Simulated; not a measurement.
# Pb2Ga4O8, a composed functional: a self-consistent calculation at fixed positions

Program: an electronic-structure code (development build), plane waves with its own PAW datasets. The cell is a slab in vacuum. It was generated, and needn't be a real material.

## Input

Lengths are in Å, energies in eV and positions fractional. Keys for the starting density, mixing and convergence are left out.

```yaml
crystal:
  lattice:
    - [8.526436, 0.0, 0.0]
    - [-0.146919, 5.221202, 0.0]
    - [0.0, 0.0, 20.63979282]
  atoms:
    - { symbol: Pb, position: [0.710766, 0.297998, 0.52113703] }
    - { symbol: Pb, position: [0.256912, 0.282914, 0.49095898] }
    - { symbol: Ga, position: [0.931758, 0.736505, 0.58117071] }
    - { symbol: Ga, position: [0.066238, 0.736273, 0.42184387] }
    - { symbol: Ga, position: [0.552318, 0.751231, 0.5792261] }
    - { symbol: Ga, position: [0.438073, 0.704975, 0.41972903] }
    - { symbol: O, position: [0.912248, 0.079036, 0.58578791] }
    - { symbol: O, position: [0.049802, 0.018205, 0.41182584] }
    - { symbol: O, position: [0.522967, 0.052547, 0.5840896] }
    - { symbol: O, position: [0.435056, 0.06183, 0.41894303] }
    - { symbol: O, position: [0.97851, 0.564075, 0.49661163] }
    - { symbol: O, position: [0.490693, 0.577654, 0.51196932] }
    - { symbol: O, position: [0.729251, 0.529768, 0.58817416] }
    - { symbol: O, position: [0.251422, 0.555877, 0.42049935] }
kpoints:
  mp_grid: { grid: [2, 4, 1], shift: [0.0, 0.5, 0.0] }
magnetization:
  spin_polarized: false
scf:
  occupations: { method: fermi_dirac }
  lower_state_search: "off"
hamiltonian:
  pseudopotentials: { kind: paw }
  xc: { exchange: { slater: 0.14, rpbe: 0.86 }, correlation: lyp }
efield:
  axis: 3
  dipole_correction: true
basis:
  ecutwfc: 420
```

## Result

- Free energy: -43312.2474 eV per cell, -3093.7320 eV per atom (its zero depends on the PAW datasets)
- Energy extrapolated to zero smearing: -43312.2338 eV per cell
- Valence electrons: 128
- k-points at the start of the run: 4
- Spin: not polarised

Electrons near each atom are the smooth valence density's integral over a sphere (radii in Å: Pb 1.40, Ga 1.40, O 0.95). The spheres may overlap, only waves up to 11 Å⁻¹ are summed, and the values aren't ionic charges.

| Atom | Electrons |
|---|---|
| Pb 1 | 12.34 |
| Pb 2 | 11.98 |
| Ga 3 | 12.34 |
| Ga 4 | 13.96 |
| Ga 5 | 13.77 |
| Ga 6 | 12.66 |
| O 7 | 5.53 |
| O 8 | 5.84 |
| O 9 | 5.75 |
| O 10 | 5.52 |
| O 11 | 5.61 |
| O 12 | 5.76 |
| O 13 | 5.83 |
| O 14 | 5.85 |

Long-wave Fourier components of the smooth valence density, as the integral over the cell of the density times exp(-iG·r), in electrons:

| h k l | d, Å | Re | Im |
|---|---|---|---|
| 0 0 1 | 20.640 | -115 | 1.80 |
| 0 0 2 | 10.320 | 81.3 | -3.07 |
| 1 0 0 | 8.523 | -5.57 | -0.65 |
| 1 0 1 | 7.878 | -15.7 | -1.10 |
| 1 0 -1 | 7.878 | 26.4 | 2.78 |
| 0 0 3 | 6.880 | -36.8 | 3.54 |
| 1 0 2 | 6.572 | 31.4 | 2.21 |
| 1 0 -2 | 6.572 | -40.8 | -4.81 |
| 1 0 3 | 5.353 | -37.8 | -2.74 |
| 1 0 -3 | 5.353 | 45.0 | 6.21 |
| 0 1 0 | 5.221 | -9.32 | 22.4 |
| 0 0 4 | 5.160 | -5.07 | -3.30 |
| 0 1 1 | 5.062 | 11.8 | -17.7 |
| 0 1 -1 | 5.062 | 8.64 | -18.2 |

This state isn't known to be the ground state.
